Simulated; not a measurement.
# I2Na2O4Cl4, a composed functional: a self-consistent calculation at fixed positions

Program: an electronic-structure code (development build), plane waves with its own PAW datasets. The cell is a known structure type with other elements put in, at an estimated volume. It was generated, and needn't be a real material.

## Input

Lengths are in Å, energies in eV and positions fractional. Keys for the starting density, mixing and convergence are left out.

```yaml
crystal:
  lattice:
    - [3.740538, 3.926682, 0.0]
    - [3.740538, -3.926682, 0.0]
    - [0.0, 0.0, -7.936286]
  atoms:
    - { symbol: I, position: [0.53831, 0.46169, 0.75] }
    - { symbol: I, position: [0.46169, 0.53831, 0.25] }
    - { symbol: Na, position: [0.0, 0.0, 0.0] }
    - { symbol: Na, position: [0.0, 0.0, 0.5] }
    - { symbol: O, position: [0.6881, 0.3119, 0.9388] }
    - { symbol: O, position: [0.3119, 0.6881, 0.4388] }
    - { symbol: O, position: [0.3119, 0.6881, 0.0612] }
    - { symbol: O, position: [0.6881, 0.3119, 0.5612] }
    - { symbol: Cl, position: [0.248, 0.1736, 0.75] }
    - { symbol: Cl, position: [0.752, 0.8264, 0.25] }
    - { symbol: Cl, position: [0.1736, 0.248, 0.25] }
    - { symbol: Cl, position: [0.8264, 0.752, 0.75] }
kpoints:
  mp_grid: { grid: [4, 4, 3], shift: [0.5, 0.5, 0.5] }
magnetization:
  spin_polarized: false
scf:
  occupations: { method: gaussian, width: 0.0164 }
  lower_state_search: "off"
hamiltonian:
  pseudopotentials: { kind: paw }
  xc: { exchange: r2scan, correlation: pbe }
basis:
  ecutwfc: 500
```

## Result

- Free energy: -24636.0042 eV per cell, -2053.0003 eV per atom (its zero depends on the PAW datasets)
- Energy extrapolated to zero smearing: -24636.0042 eV per cell
- Valence electrons: 104
- k-points at the start of the run: 12
- Spin: not polarised

Electrons near each atom are the smooth valence density's integral over a sphere (radii in Å: I 1.40, Na 1.40, O 0.95, Cl 1.28). The spheres may overlap, only waves up to 11 Å⁻¹ are summed, and the values aren't ionic charges.

| Atom | Electrons |
|---|---|
| I 1 | 15.71 |
| I 2 | 15.71 |
| Na 3 | 8.41 |
| Na 4 | 8.41 |
| O 5 | 5.66 |
| O 6 | 5.66 |
| O 7 | 5.66 |
| O 8 | 5.66 |
| Cl 9 | 6.50 |
| Cl 10 | 6.50 |
| Cl 11 | 6.50 |
| Cl 12 | 6.50 |

Long-wave Fourier components of the smooth valence density, as its integral over the cell times exp(-iG·r), in electrons:

| h k l | d, Å | Re | Im |
|---|---|---|---|
| 0 1 0 | 5.417 | -14.1 | 0.00 |
| 1 0 0 | 5.417 | -14.1 | 0.00 |
| 0 1 1 | 4.474 | 12.4 | 0.00 |
| 0 1 -1 | 4.474 | -12.4 | 0.00 |
| 1 0 1 | 4.474 | -12.4 | 0.00 |
| 1 0 -1 | 4.474 | 12.4 | 0.00 |
| 0 0 2 | 3.968 | -13.0 | 0.00 |
| 1 -1 0 | 3.927 | 37.4 | 0.00 |
| 1 1 0 | 3.740 | 41.5 | 0.00 |
| 1 -1 1 | 3.519 | 22.8 | 0.00 |
| 1 -1 -1 | 3.519 | -22.8 | 0.00 |
| 0 1 2 | 3.201 | 25.0 | 0.00 |
| 0 1 -2 | 3.201 | 25.0 | 0.00 |
| 1 0 2 | 3.201 | 25.0 | 0.00 |

This state isn't known to be the ground state.
